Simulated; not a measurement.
# Be5Au, a composed functional: a self-consistent calculation at fixed positions

Program: an electronic-structure code (development build), plane waves with its own PAW datasets. The cell is strained, with displaced atoms. It was generated, and needn't be a real material.

## Input

Lengths are in Å, energies in eV and positions fractional. Keys for the starting density, mixing and convergence are left out.

```yaml
crystal:
  lattice:
    - [-0.000107, 3.0056, 2.968017]
    - [2.997662, -0.06282, 3.030729]
    - [2.96382, 3.03447, -0.028978]
  atoms:
    - { symbol: Be, position: [0.607854, 0.619888, 0.65128] }
    - { symbol: Be, position: [0.108647, 0.67259, 0.630753] }
    - { symbol: Be, position: [0.564101, 0.60103, 0.1024] }
    - { symbol: Be, position: [0.556845, 0.126599, 0.666359] }
    - { symbol: Au, position: [0.932504, 0.034615, 0.014258] }
    - { symbol: Be, position: [0.280145, 0.264708, 0.235272] }
kpoints:
  mp_grid: { grid: [5, 5, 5], shift: [0.5, 0.0, 0.0] }
magnetization:
  spin_polarized: false
scf:
  occupations: { method: gaussian, width: 0.0527 }
  lower_state_search: "off"
hamiltonian:
  pseudopotentials: { kind: paw }
  xc: { exchange: pbe, correlation: lyp }
basis:
  ecutwfc: 420
```

## Result

- Free energy: -13596.3645 eV per cell, -2266.0607 eV per atom (its zero depends on the PAW datasets)
- Energy extrapolated to zero smearing: -13596.3634 eV per cell
- Valence electrons: 29
- k-points at the start of the run: 63
- Spin: not polarised

Electrons near each atom are the smooth valence density's integral over a sphere (radii in Å: Be 1.31, Au 1.40). The spheres may overlap, only waves up to 11 Å⁻¹ are summed, and the values aren't ionic charges.

| Atom | Electrons |
|---|---|
| Be 1 | 2.64 |
| Be 2 | 2.43 |
| Be 3 | 2.75 |
| Be 4 | 2.52 |
| Au 5 | 18.30 |
| Be 6 | 2.18 |

Long-wave Fourier components of the smooth valence density, as its integral over the cell times exp(-iG·r), in electrons:

| h k l | d, Å | Re | Im |
|---|---|---|---|
| 0 1 0 | 3.542 | 11.6 | -2.36 |
| 0 0 1 | 3.489 | 12.3 | -0.34 |
| 1 1 1 | 3.446 | 12.4 | 0.83 |
| 1 0 0 | 3.446 | 9.98 | 5.22 |
| 1 0 1 | 3.050 | 10.2 | 3.90 |
| 1 1 0 | 3.013 | 11.2 | 2.63 |
| 0 1 1 | 2.981 | 10.1 | -3.55 |
| 0 1 -1 | 2.176 | 8.15 | -1.11 |
| 1 -1 0 | 2.144 | 6.56 | 4.66 |
| 1 2 1 | 2.131 | 7.76 | -0.78 |
| 1 1 2 | 2.120 | 7.94 | 0.05 |
| 2 1 1 | 2.112 | 6.56 | 4.16 |
| 1 0 -1 | 2.107 | 6.75 | 3.85 |
| 1 -1 1 | 1.856 | 5.14 | 3.25 |

This state isn't known to be the ground state.
